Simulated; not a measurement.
# In2Co3S2, PBE with spin-orbit coupling: a self-consistent calculation at fixed positions

Program: an electronic-structure code (development build), plane waves with its own PAW datasets. The cell is strained, with displaced atoms. It was generated, and needn't be a real material.

## Input

Lengths are in Å, energies in eV and positions fractional. Keys for the starting density, mixing and convergence are left out.

```yaml
crystal:
  lattice:
    - [-0.026275, -3.078006, 4.426089]
    - [2.483791, -1.576219, -4.399894]
    - [2.863123, 1.632017, 4.405664]
  atoms:
    - { symbol: In, position: [0.995858, 0.915605, 0.967107] }
    - { symbol: Co, position: [0.007051, 0.453485, 0.498553], spin: 3, spin_axis: [0.52039, 0.29663, 0.80075] }
    - { symbol: Co, position: [0.49598, 0.996349, 0.498925], spin: -3, spin_axis: [0.52039, 0.29663, 0.80075] }
    - { symbol: Co, position: [0.00694, 0.027412, 0.500489], spin: 3, spin_axis: [0.52039, 0.29663, 0.80075] }
    - { symbol: S, position: [0.721358, 0.270676, 0.838514] }
    - { symbol: S, position: [0.259476, 0.716909, 0.121987] }
    - { symbol: In, position: [0.487292, 0.529074, 0.575094] }
kpoints:
  mp_grid: { grid: [4, 4, 4], shift: [0.0, 0.0, 0.5] }
magnetization:
  noncollinear: true
  spin_orbit: true
scf:
  occupations: { method: methfessel_paxton, width: 0.127 }
hamiltonian:
  pseudopotentials: { kind: paw_fr }
  xc: pbe
basis:
  ecutwfc: 420
```

## Result

- Free energy: -28383.5308 eV per cell, -4054.7901 eV per atom (its zero depends on the PAW datasets)
- Energy extrapolated to zero smearing: -28383.5319 eV per cell
- Valence electrons: 89
- k-points at the start of the run: 64
- Spin: spinor wavefunctions
- Total spin moment of the cell: about (0.6, 0.1, 0.9) μB

Electrons near each atom are the smooth valence density's integral over a sphere (radii in Å: In 1.40, Co 1.39, S 1.32). The spheres may overlap, only waves up to 11 Å⁻¹ are summed, and the values aren't ionic charges. The spin moments are the program's own, under a smooth weight round each atom that overlaps its neighbours', so an atom can show some of a neighbour's spin and they needn't add up to the total.

| Atom | Electrons | Spin moment (x, y, z), μB |
|---|---|---|
| In 1 | 11.50 | 0.00, 0.00, 0.00 |
| Co 2 | 17.15 | 0.25, 0.05, 0.34 |
| Co 3 | 16.96 | 0.20, 0.02, 0.28 |
| Co 4 | 17.27 | 0.20, 0.03, 0.26 |
| S 5 | 5.74 | 0.00, 0.00, 0.00 |
| S 6 | 5.47 | 0.00, 0.00, 0.00 |
| In 7 | 11.65 | 0.00, 0.00, 0.00 |

Long-wave Fourier components of the smooth valence density, as its integral over the cell times exp(-iG·r), in electrons:

| h k l | d, Å | Re | Im |
|---|---|---|---|
| 0 0 1 | 4.511 | -38.2 | 6.98 |
| 1 -1 1 | 4.411 | 10.7 | -7.70 |
| 1 0 0 | 4.406 | 13.7 | -2.26 |
| 0 1 0 | 4.256 | 12.4 | 0.18 |
| 0 1 -1 | 3.829 | -3.34 | 12.0 |
| 1 -1 0 | 3.812 | -3.53 | 4.25 |
| 1 0 1 | 3.774 | -2.74 | -0.85 |
| 1 0 -1 | 2.762 | 3.80 | 3.46 |
| 1 -1 2 | 2.750 | 2.82 | 0.79 |
| 2 -1 1 | 2.696 | 4.59 | -7.60 |
| 0 1 1 | 2.668 | 0.83 | 6.11 |
| 1 -2 1 | 2.644 | 6.04 | -1.48 |
| 1 1 0 | 2.630 | 4.60 | -2.72 |
| 0 1 -2 | 2.360 | 9.87 | -7.52 |

This state isn't known to be the ground state.
